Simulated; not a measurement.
# K2PdCl6, PBE: a self-consistent calculation at fixed positions

Program: an electronic-structure code (development build), plane waves with its own PAW datasets. The cell is strained, with displaced atoms. It was generated, and needn't be a real material.

## Input

Lengths are in Å, energies in eV and positions fractional. Keys for the starting density, mixing and convergence are left out.

```yaml
crystal:
  lattice:
    - [-0.03184, 4.122143, 4.040024]
    - [4.001656, -0.041268, 4.049452]
    - [3.973292, 4.103207, -0.012903]
  atoms:
    - { symbol: K, position: [0.275322, 0.241445, 0.231496] }
    - { symbol: K, position: [0.741198, 0.750483, 0.774818] }
    - { symbol: Pd, position: [0.999571, 0.026216, 0.986324] }
    - { symbol: Cl, position: [0.764478, 0.221101, 0.265681] }
    - { symbol: Cl, position: [0.203919, 0.751296, 0.2542] }
    - { symbol: Cl, position: [0.238406, 0.753763, 0.763572] }
    - { symbol: Cl, position: [0.752224, 0.219096, 0.782291] }
    - { symbol: Cl, position: [0.220314, 0.264823, 0.800773] }
    - { symbol: Cl, position: [0.714903, 0.775202, 0.252119] }
kpoints:
  mp_grid: { grid: [4, 4, 4], shift: [0.5, 0.5, 0.0] }
magnetization:
  spin_polarized: false
scf:
  occupations: { method: fermi_dirac }
  lower_state_search: "off"
hamiltonian:
  pseudopotentials: { kind: paw }
  xc: pbe
basis:
  ecutwfc: 420
```

## Result

- Free energy: -16518.9067 eV per cell, -1835.4341 eV per atom (its zero depends on the PAW datasets)
- Energy extrapolated to zero smearing: -16518.9066 eV per cell
- Valence electrons: 78
- k-points at the start of the run: 32
- Spin: not polarised

Electrons near each atom are the smooth valence density's integral over a sphere (radii in Å: K 1.40, Pd 1.40, Cl 1.28). The spheres may overlap, only waves up to 11 Å⁻¹ are summed, and the values aren't ionic charges.

| Atom | Electrons |
|---|---|
| K 1 | 8.15 |
| K 2 | 8.09 |
| Pd 3 | 20.41 |
| Cl 4 | 6.94 |
| Cl 5 | 6.79 |
| Cl 6 | 6.76 |
| Cl 7 | 7.06 |
| Cl 8 | 7.04 |
| Cl 9 | 6.54 |

Long-wave Fourier components of the smooth valence density, as the integral over the cell of the density times exp(-iG·r), in electrons:

| h k l | d, Å | Re | Im |
|---|---|---|---|
| 0 1 0 | 4.720 | 17.4 | -2.19 |
| 1 0 0 | 4.706 | 15.5 | 0.33 |
| 0 0 1 | 4.676 | 18.9 | 0.78 |
| 1 1 1 | 4.657 | 14.0 | -0.73 |
| 1 0 1 | 4.133 | 10.8 | 1.33 |
| 1 1 0 | 4.051 | 10.2 | 0.20 |
| 0 1 1 | 4.003 | 10.2 | -3.94 |
| 0 1 -1 | 2.901 | 13.9 | -2.89 |
| 1 -1 0 | 2.897 | 13.8 | 3.56 |
| 2 1 1 | 2.885 | 14.5 | -4.37 |
| 1 1 2 | 2.854 | 13.4 | -1.32 |
| 1 0 -1 | 2.849 | 13.9 | -2.55 |
| 1 2 1 | 2.846 | 13.6 | -0.48 |
| 1 -1 1 | 2.494 | 9.71 | 2.60 |

This state isn't known to be the ground state.
